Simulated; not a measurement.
# Ba2Cd2Sb2F2, BLYP: a self-consistent calculation at fixed positions

Program: an electronic-structure code (development build), plane waves with its own PAW datasets. The cell is a known structure type with other elements put in, at an estimated volume, with no exact symmetry. It was generated, and needn't be a real material.

## Input

Lengths are in Å, energies in eV and positions fractional. Keys for the starting density, mixing and convergence are left out.

```yaml
crystal:
  lattice:
    - [4.7706737, 0.054401, 0.03262394]
    - [0.054401, 4.75056751, -0.02745798]
    - [0.06939202, -0.05840395, 10.24506529]
  atoms:
    - { symbol: Ba, position: [0.269961, 0.257065, 0.374034] }
    - { symbol: Ba, position: [0.756517, 0.762631, 0.620875] }
    - { symbol: Cd, position: [0.283114, 0.760693, 0.99421] }
    - { symbol: Cd, position: [0.76134, 0.243777, 0.995199] }
    - { symbol: Sb, position: [0.191782, 0.231427, 0.826411] }
    - { symbol: Sb, position: [0.782748, 0.731195, 0.171055] }
    - { symbol: F, position: [0.233842, 0.709212, 0.514295] }
    - { symbol: F, position: [0.759873, 0.191624, 0.494303] }
kpoints:
  mp_grid: { grid: [4, 4, 2], shift: [0.5, 0.0, 0.5] }
magnetization:
  spin_polarized: false
scf:
  occupations: { method: fermi_dirac }
  lower_state_search: "off"
hamiltonian:
  pseudopotentials: { kind: paw }
  xc: blyp
basis:
  ecutwfc: 420
```

## Result

- Free energy: -43109.6515 eV per cell, -5388.7064 eV per atom (its zero depends on the PAW datasets)
- Energy extrapolated to zero smearing: -43109.6485 eV per cell
- Valence electrons: 104
- k-points at the start of the run: 16
- Spin: not polarised

Electrons near each atom are the smooth valence density's integral over a sphere (radii in Å: Ba 1.40, Cd 1.40, Sb 1.40, F 0.96). The spheres may overlap, only waves up to 11 Å⁻¹ are summed, and the values aren't ionic charges.

| Atom | Electrons |
|---|---|
| Ba 1 | 7.31 |
| Ba 2 | 7.35 |
| Cd 3 | 18.70 |
| Cd 4 | 18.75 |
| Sb 5 | 13.21 |
| Sb 6 | 13.16 |
| F 7 | 6.71 |
| F 8 | 6.71 |

Long-wave Fourier components of the smooth valence density, as its integral over the cell times exp(-iG·r), in electrons:

| h k l | d, Å | Re | Im |
|---|---|---|---|
| 0 0 1 | 10.244 | 25.4 | 1.56 |
| 0 0 2 | 5.122 | 33.5 | 1.34 |
| 1 0 0 | 4.769 | 5.01 | 0.94 |
| 0 1 0 | 4.749 | 2.67 | 0.21 |
| 1 0 1 | 4.347 | 12.6 | 2.71 |
| 0 1 -1 | 4.328 | -10.6 | -2.90 |
| 1 0 -1 | 4.301 | -12.4 | -1.71 |
| 0 1 1 | 4.290 | 12.3 | 2.49 |
| 1 0 2 | 3.515 | 19.2 | 0.91 |
| 0 1 -2 | 3.503 | -24.3 | -1.31 |
| 1 0 -2 | 3.467 | -27.2 | 0.41 |
| 0 1 2 | 3.462 | 28.4 | 2.55 |
| 0 0 3 | 3.415 | 3.69 | 3.67 |
| 1 1 0 | 3.405 | 12.8 | -3.10 |

This state isn't known to be the ground state.
